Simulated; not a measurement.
# Th4, PBE: a self-consistent calculation at fixed positions

Program: an electronic-structure code (development build), plane waves with its own PAW datasets. The cell is strained, with displaced atoms. It was generated, and needn't be a real material.

## Input

Lengths are in Å, energies in eV and positions fractional. Keys for the starting density, mixing and convergence are left out.

```yaml
crystal:
  lattice:
    - [-4.427558, 0.170516, 4.170122]
    - [4.326953, 0.09017, 4.069517]
    - [-0.040173, 4.190812, 0.130343]
  atoms:
    - { symbol: Th, position: [0.008691, 0.98933, 0.010524] }
    - { symbol: Th, position: [0.013101, 0.514757, 0.509456] }
    - { symbol: Th, position: [0.507574, 0.999403, 0.493181] }
    - { symbol: Th, position: [0.496248, 0.491266, 0.005363] }
kpoints:
  mp_grid: { grid: [3, 3, 4], shift: [0.0, 0.5, 0.0] }
magnetization:
  spin_polarized: false
scf:
  occupations: { method: fermi_dirac }
  lower_state_search: "off"
hamiltonian:
  pseudopotentials: { kind: paw }
  xc: pbe
basis:
  ecutwfc: 420
```

## Result

- Free energy: -52933.6441 eV per cell, -13233.4110 eV per atom (its zero depends on the PAW datasets)
- Energy extrapolated to zero smearing: -52933.4908 eV per cell
- Valence electrons: 48
- k-points at the start of the run: 19
- Spin: not polarised

Electrons near each atom are the smooth valence density's integral over a sphere (radii in Å: Th 1.40). The spheres may overlap, only waves up to 11 Å⁻¹ are summed, and the values aren't ionic charges.

| Atom | Electrons |
|---|---|
| Th 1 | 8.52 |
| Th 2 | 8.52 |
| Th 3 | 8.51 |
| Th 4 | 8.51 |

Long-wave Fourier components of the smooth valence density, as its integral over the cell times exp(-iG·r), in electrons:

| h k l | d, Å | Re | Im |
|---|---|---|---|
| 1 0 0 | 6.063 | -0.03 | -1.02 |
| 0 1 0 | 5.927 | 0.03 | 0.97 |
| 1 -1 0 | 4.376 | -0.04 | -0.77 |
| 0 0 1 | 4.184 | 0.00 | -0.55 |
| 1 1 0 | 4.113 | 0.08 | 1.97 |
| 1 0 1 | 3.541 | 0.02 | 0.13 |
| 0 1 1 | 3.473 | -0.05 | -1.07 |
| 0 1 -1 | 3.366 | -0.02 | 0.22 |
| 1 0 -1 | 3.354 | -0.01 | -0.52 |
| 1 -1 1 | 3.051 | 15.3 | -1.19 |
| 2 0 0 | 3.032 | 15.2 | -1.22 |
| 1 1 1 | 3.029 | 15.1 | -0.92 |
| 1 -1 -1 | 2.998 | 14.8 | -0.29 |
| 0 2 0 | 2.963 | 14.3 | 0.24 |

This state isn't known to be the ground state.
